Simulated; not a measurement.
# SnBaO3, RPBE: a self-consistent calculation at fixed positions

Program: an electronic-structure code (development build), plane waves with its own PAW datasets. The cell is strained, with displaced atoms. It was generated, and needn't be a real material.

## Input

Lengths are in Å, energies in eV and positions fractional. Keys for the starting density, mixing and convergence are left out.

```yaml
crystal:
  lattice:
    - [4.151935, 0.002323, -0.000156]
    - [0.002323, 4.09303, 0.047568]
    - [-0.000156, 0.047568, 4.175754]
  atoms:
    - { symbol: Sn, position: [0.022874, 0.994896, 0.015699] }
    - { symbol: Ba, position: [0.479327, 0.495414, 0.520805] }
    - { symbol: O, position: [0.484596, 0.994864, 0.002249] }
    - { symbol: O, position: [0.984794, 0.493323, 0.980416] }
    - { symbol: O, position: [0.017582, 0.011684, 0.490668] }
kpoints:
  mp_grid: { grid: [4, 5, 4], shift: [0.0, 0.5, 0.5] }
magnetization:
  spin_polarized: false
scf:
  occupations: { method: fermi_dirac, width: 0.0475 }
  lower_state_search: "off"
hamiltonian:
  pseudopotentials: { kind: paw }
  xc: rpbe
basis:
  ecutwfc: 420
```

## Result

- Free energy: -13702.2513 eV per cell, -2740.4503 eV per atom (its zero depends on the PAW datasets)
- Energy extrapolated to zero smearing: -13702.2513 eV per cell
- Valence electrons: 42
- k-points at the start of the run: 40
- Spin: not polarised

Electrons near each atom are the smooth valence density's integral over a sphere (radii in Å: Sn 1.40, Ba 1.40, O 0.95). The spheres may overlap, only waves up to 11 Å⁻¹ are summed, and the values aren't ionic charges.

| Atom | Electrons |
|---|---|
| Sn 1 | 12.80 |
| Ba 2 | 7.41 |
| O 3 | 5.76 |
| O 4 | 5.74 |
| O 5 | 5.73 |

Long-wave Fourier components of the smooth valence density, as the integral over the cell of the density times exp(-iG·r), in electrons:

| h k l | d, Å | Re | Im |
|---|---|---|---|
| 0 0 1 | 4.175 | 9.77 | -0.01 |
| 1 0 0 | 4.152 | 9.70 | -2.74 |
| 0 1 0 | 4.092 | 9.76 | -0.28 |
| 0 1 1 | 2.957 | 6.78 | -1.47 |
| 1 0 -1 | 2.944 | 6.69 | 0.63 |
| 1 0 1 | 2.944 | 6.40 | -1.08 |
| 1 1 0 | 2.916 | 6.54 | -2.39 |
| 1 -1 0 | 2.913 | 6.49 | -1.76 |
| 0 1 -1 | 2.889 | 6.49 | 2.70 |
| 1 1 1 | 2.409 | -6.86 | -2.40 |
| 1 -1 -1 | 2.408 | -6.81 | -0.65 |
| 1 1 -1 | 2.373 | -6.47 | -0.32 |
| 1 -1 1 | 2.371 | -6.87 | -2.66 |
| 0 0 2 | 2.087 | 16.2 | -0.32 |

This state isn't known to be the ground state.
